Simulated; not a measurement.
# Se2Li2Cr2, a composed functional: a self-consistent calculation at fixed positions

Program: an electronic-structure code (development build), plane waves with its own PAW datasets. The cell is a known structure type with other elements put in, at an estimated volume. It was generated, and needn't be a real material.

## Input

Lengths are in Å, energies in eV and positions fractional. Keys for the starting density, mixing and convergence are left out.

```yaml
crystal:
  lattice:
    - [3.990904, 0.0, 0.0]
    - [0.0, 3.990904, 0.0]
    - [0.0, 0.0, 6.62028]
  atoms:
    - { symbol: Se, position: [0.0, 0.5, 0.7783] }
    - { symbol: Se, position: [0.5, 0.0, 0.2217] }
    - { symbol: Li, position: [0.0, 0.5, 0.353] }
    - { symbol: Li, position: [0.5, 0.0, 0.647] }
    - { symbol: Cr, position: [0.0, 0.0, 0.0] }
    - { symbol: Cr, position: [0.5, 0.5, 0.0] }
kpoints:
  mp_grid: { grid: [3, 3, 2], shift: [0, 0, 0] }
magnetization:
  spin_polarized: false
scf:
  occupations: { method: fermi_dirac }
hamiltonian:
  pseudopotentials: { kind: paw }
  xc: { exchange: pbe, correlation: pbe, exx: { coeff: 0.162 } }
basis:
  ecutwfc: 420
```

## Result

The hybrid ran on the mesh above. Its free energy and density were then corrected to a 5×5×3 mesh, by adding the change that a PBE run showed between the two meshes.

- Free energy: -18104.1347 eV per cell, -3017.3558 eV per atom (its zero depends on the PAW datasets)
- Valence electrons: 66
- k-points at the start of the run: 6
- Spin: not polarised

Electrons near each atom are the smooth valence density's integral over a sphere (radii in Å: Se 1.40, Li 1.40, Cr 1.40). The spheres may overlap, only waves up to 11 Å⁻¹ are summed, and the values aren't ionic charges.

| Atom | Electrons |
|---|---|
| Se 1 | 15.23 |
| Se 2 | 15.23 |
| Li 3 | 2.48 |
| Li 4 | 2.48 |
| Cr 5 | 13.49 |
| Cr 6 | 13.49 |

Long-wave Fourier components of the smooth valence density, as its integral over the cell times exp(-iG·r), in electrons:

| h k l | d, Å | Re | Im |
|---|---|---|---|
| 0 0 1 | 6.620 | 27.7 | 0.00 |
| 0 1 1 | 3.418 | 0.00 | -20.0 |
| 0 1 -1 | 3.418 | 0.00 | 20.0 |
| 1 0 1 | 3.418 | 0.00 | 20.0 |
| 1 0 -1 | 3.418 | 0.00 | -20.0 |
| 0 0 2 | 3.310 | -2.83 | 0.00 |
| 1 1 0 | 2.822 | -6.49 | 0.00 |
| 1 -1 0 | 2.822 | -6.49 | 0.00 |
| 1 1 1 | 2.596 | 15.5 | 0.00 |
| 1 1 -1 | 2.596 | 15.5 | 0.00 |
| 1 -1 1 | 2.596 | 15.5 | 0.00 |
| 1 -1 -1 | 2.596 | 15.5 | 0.00 |
| 0 1 2 | 2.548 | 0.00 | -9.78 |
| 0 1 -2 | 2.548 | 0.00 | 9.78 |

This state isn't known to be the ground state.
